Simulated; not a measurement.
# H4Pt4Na2Sn3Hf3, PBE: a self-consistent calculation at fixed positions

Program: an electronic-structure code (development build), plane waves with its own PAW datasets. The cell is a stack of two films. It was generated, and needn't be a real material.

## Input

Lengths are in Å, energies in eV and positions fractional. Keys for the starting density, mixing and convergence are left out.

```yaml
crystal:
  lattice:
    - [4.89195, 0.04283, -0.005653]
    - [-2.289654, 4.365033, -0.019986]
    - [-0.017616, -0.080376, 15.268438]
  atoms:
    - { symbol: H, position: [0.718289, 0.639514, 0.217389] }
    - { symbol: H, position: [0.552569, 0.80176, 0.095939] }
    - { symbol: H, position: [0.132398, 0.315688, 0.089433] }
    - { symbol: H, position: [0.285113, 0.224482, 0.226168] }
    - { symbol: Pt, position: [0.394491, 0.47135, 0.169789] }
    - { symbol: Na, position: [0.768881, 0.174433, 0.254505] }
    - { symbol: Na, position: [0.084378, 0.851644, 0.076447] }
    - { symbol: Pt, position: [0.098975, 0.007083, 0.50402] }
    - { symbol: Pt, position: [0.782834, 0.334614, 0.704735] }
    - { symbol: Pt, position: [0.390587, 0.633839, 0.922172] }
    - { symbol: Sn, position: [0.740519, 0.341042, 0.398572] }
    - { symbol: Sn, position: [0.412866, 0.632669, 0.607868] }
    - { symbol: Sn, position: [0.102465, 0.032731, 0.82013] }
    - { symbol: Hf, position: [0.432966, 0.679857, 0.443968] }
    - { symbol: Hf, position: [0.096975, 0.044468, 0.661402] }
    - { symbol: Hf, position: [0.769634, 0.355639, 0.876518] }
kpoints:
  mp_grid: { grid: [4, 4, 2], shift: [0.0, 0.5, 0.5] }
magnetization:
  spin_polarized: false
scf:
  occupations: { method: fermi_dirac }
  lower_state_search: "off"
hamiltonian:
  pseudopotentials: { kind: paw }
  xc: pbe
basis:
  ecutwfc: 420
```

## Result

- Free energy: -118362.7550 eV per cell, -7397.6722 eV per atom (its zero depends on the PAW datasets)
- Energy extrapolated to zero smearing: -118362.6580 eV per cell
- Valence electrons: 214
- k-points at the start of the run: 16
- Spin: not polarised

Electrons near each atom are the smooth valence density's integral over a sphere (radii in Å: H 0.66, Pt 1.40, Na 1.40, Sn 1.40, Hf 1.40). The spheres may overlap, only waves up to 11 Å⁻¹ are summed, and the values aren't ionic charges.

| Atom | Electrons |
|---|---|
| H 1 | 0.73 |
| H 2 | 0.62 |
| H 3 | 0.68 |
| H 4 | 0.93 |
| Pt 5 | 17.47 |
| Na 6 | 8.44 |
| Na 7 | 8.23 |
| Pt 8 | 16.98 |
| Pt 9 | 16.94 |
| Pt 10 | 16.78 |
| Sn 11 | 12.35 |
| Sn 12 | 12.46 |
| Sn 13 | 12.47 |
| Hf 14 | 23.98 |
| Hf 15 | 24.37 |
| Hf 16 | 23.84 |

Long-wave Fourier components of the smooth valence density, as its integral over the cell times exp(-iG·r), in electrons:

| h k l | d, Å | Re | Im |
|---|---|---|---|
| 0 0 1 | 15.268 | -23.9 | 37.7 |
| 0 0 2 | 7.634 | 4.85 | 8.60 |
| 0 0 3 | 5.089 | -23.0 | 2.49 |
| 0 1 0 | 4.385 | -12.9 | -12.1 |
| 1 0 0 | 4.352 | -1.39 | -9.94 |
| 0 1 -1 | 4.226 | -34.9 | -23.9 |
| 0 1 1 | 4.203 | -4.92 | 6.67 |
| 1 0 -1 | 4.193 | 2.81 | -18.5 |
| 1 -1 0 | 4.191 | 13.2 | 9.09 |
| 1 0 1 | 4.178 | -2.36 | 39.5 |
| 1 -1 1 | 4.045 | 4.34 | -9.38 |
| 1 -1 -1 | 4.038 | -32.2 | -9.83 |
| 0 1 -2 | 3.819 | -8.50 | 64.5 |
| 0 0 4 | 3.817 | -34.6 | 54.3 |

This state isn't known to be the ground state.
